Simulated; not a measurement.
# Pb2Ag2Br2O, a composed functional: a self-consistent calculation at fixed positions

Program: an electronic-structure code (development build), plane waves with its own PAW datasets. The cell is a crystal's, with a point defect. It was generated, and needn't be a real material.

## Input

Lengths are in Å, energies in eV and positions fractional. Keys for the starting density, mixing and convergence are left out.

```yaml
crystal:
  lattice:
    - [3.98586, -0.101779, -0.004369]
    - [-0.101779, 4.010962, -0.039381]
    - [-0.012149, -0.109508, 11.33157]
  atoms:
    - { symbol: Pb, position: [0.282819, 0.237316, 0.896478] }
    - { symbol: Pb, position: [0.768018, 0.760324, 0.107371] }
    - { symbol: Ag, position: [0.234034, 0.220384, 0.34953] }
    - { symbol: Ag, position: [0.752358, 0.746737, 0.647824] }
    - { symbol: Br, position: [0.248268, 0.270597, 0.595041] }
    - { symbol: Br, position: [0.755707, 0.737492, 0.403223] }
    - { symbol: O, position: [0.264935, 0.733582, 0.995674] }
kpoints:
  mp_grid: { grid: [5, 5, 2], shift: [0.0, 0.0, 0.5] }
magnetization:
  spin_polarized: false
scf:
  occupations: { method: cold, width: 0.0245 }
  lower_state_search: "off"
hamiltonian:
  pseudopotentials: { kind: paw }
  xc: { exchange: { pbe: 0.15, b88: 0.85 }, correlation: lda }
basis:
  ecutwfc: 420
```

## Result

- Free energy: -45641.6733 eV per cell, -6520.2390 eV per atom (its zero depends on the PAW datasets)
- Energy extrapolated to zero smearing: -45641.6734 eV per cell
- Valence electrons: 86
- k-points at the start of the run: 25
- Spin: not polarised

Electrons near each atom are the smooth valence density's integral over a sphere (radii in Å: Pb 1.40, Ag 1.40, Br 1.40, O 0.95). The spheres may overlap, only waves up to 11 Å⁻¹ are summed, and the values aren't ionic charges.

| Atom | Electrons |
|---|---|
| Pb 1 | 11.95 |
| Pb 2 | 11.93 |
| Ag 3 | 17.90 |
| Ag 4 | 17.90 |
| Br 5 | 6.14 |
| Br 6 | 6.14 |
| O 7 | 5.64 |

Long-wave Fourier components of the smooth valence density, as its integral over the cell times exp(-iG·r), in electrons:

| h k l | d, Å | Re | Im |
|---|---|---|---|
| 0 0 1 | 11.330 | -5.87 | -0.33 |
| 0 0 2 | 5.665 | 5.06 | 0.04 |
| 0 1 0 | 4.006 | 2.41 | 5.29 |
| 1 0 0 | 3.982 | 0.58 | -4.80 |
| 0 1 -1 | 3.801 | 7.33 | 6.98 |
| 0 0 3 | 3.777 | 27.1 | 1.39 |
| 1 0 -1 | 3.760 | 5.21 | -2.35 |
| 0 1 1 | 3.754 | -7.72 | 2.04 |
| 1 0 1 | 3.753 | -9.75 | -8.05 |
| 0 1 -2 | 3.302 | -36.0 | 1.77 |
| 1 0 -2 | 3.262 | -36.2 | -3.39 |
| 1 0 2 | 3.253 | 33.9 | -6.08 |
| 0 1 2 | 3.241 | 33.3 | 7.51 |
| 1 -1 0 | 2.899 | 39.7 | -2.94 |

This state isn't known to be the ground state.
